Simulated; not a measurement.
# Sn2As2Na2, a composed functional: a self-consistent calculation at fixed positions

Program: an electronic-structure code (development build), plane waves with its own PAW datasets. The cell is strained, with displaced atoms. It was generated, and needn't be a real material.

## Input

Lengths are in Å, energies in eV and positions fractional. Keys for the starting density, mixing and convergence are left out.

```yaml
crystal:
  lattice:
    - [2.032968, 3.366896, 0.106727]
    - [-1.970776, 3.330989, -0.001394]
    - [0.316849, 0.178217, 11.462013]
  atoms:
    - { symbol: Sn, position: [0.959363, 0.006978, 0.372441] }
    - { symbol: Sn, position: [0.031141, 0.043832, 0.854952] }
    - { symbol: As, position: [0.339233, 0.321983, 0.470572] }
    - { symbol: As, position: [0.648206, 0.752912, 0.970185] }
    - { symbol: Na, position: [0.679653, 0.675533, 0.632697] }
    - { symbol: Na, position: [0.362519, 0.358444, 0.146414] }
kpoints:
  mp_grid: { grid: [5, 5, 2], shift: [0.0, 0.0, 0.5] }
magnetization:
  spin_polarized: false
scf:
  occupations: { method: cold, width: 0.0625 }
  lower_state_search: "off"
hamiltonian:
  pseudopotentials: { kind: paw }
  xc:
    exchange: { pbe: { weight: 1.0, kappa: 0.505, mu: 0.1087 } }
    correlation: lyp
basis:
  ecutwfc: 420
```

## Result

- Free energy: -24380.2311 eV per cell, -4063.3719 eV per atom (its zero depends on the PAW datasets)
- Energy extrapolated to zero smearing: -24380.2311 eV per cell
- Valence electrons: 76
- k-points at the start of the run: 25
- Spin: not polarised

Electrons near each atom are the smooth valence density's integral over a sphere (radii in Å: Sn 1.40, As 1.40, Na 1.40). The spheres may overlap, only waves up to 11 Å⁻¹ are summed, and the values aren't ionic charges.

| Atom | Electrons |
|---|---|
| Sn 1 | 12.46 |
| Sn 2 | 12.34 |
| As 3 | 14.35 |
| As 4 | 14.19 |
| Na 5 | 8.28 |
| Na 6 | 8.26 |

Long-wave Fourier components of the smooth valence density, as the integral over the cell of the density times exp(-iG·r), in electrons:

| h k l | d, Å | Re | Im |
|---|---|---|---|
| 0 0 1 | 11.445 | -1.67 | 0.53 |
| 0 0 2 | 5.723 | 18.5 | 17.0 |
| 0 0 3 | 3.815 | -2.63 | -0.94 |
| 1 0 0 | 3.459 | -2.13 | 0.95 |
| 0 1 0 | 3.408 | 5.71 | -0.97 |
| 1 0 1 | 3.370 | -11.2 | 9.64 |
| 1 1 0 | 3.347 | -3.33 | 2.03 |
| 0 1 -1 | 3.294 | 14.3 | 9.11 |
| 1 0 -1 | 3.255 | 7.00 | 5.57 |
| 1 1 1 | 3.240 | 14.6 | -13.6 |
| 0 1 1 | 3.239 | -7.51 | 13.7 |
| 1 1 -1 | 3.187 | -18.5 | -8.10 |
| 1 0 2 | 3.046 | -11.0 | 19.3 |
| 0 1 -2 | 2.968 | -7.87 | -18.8 |

This state isn't known to be the ground state.
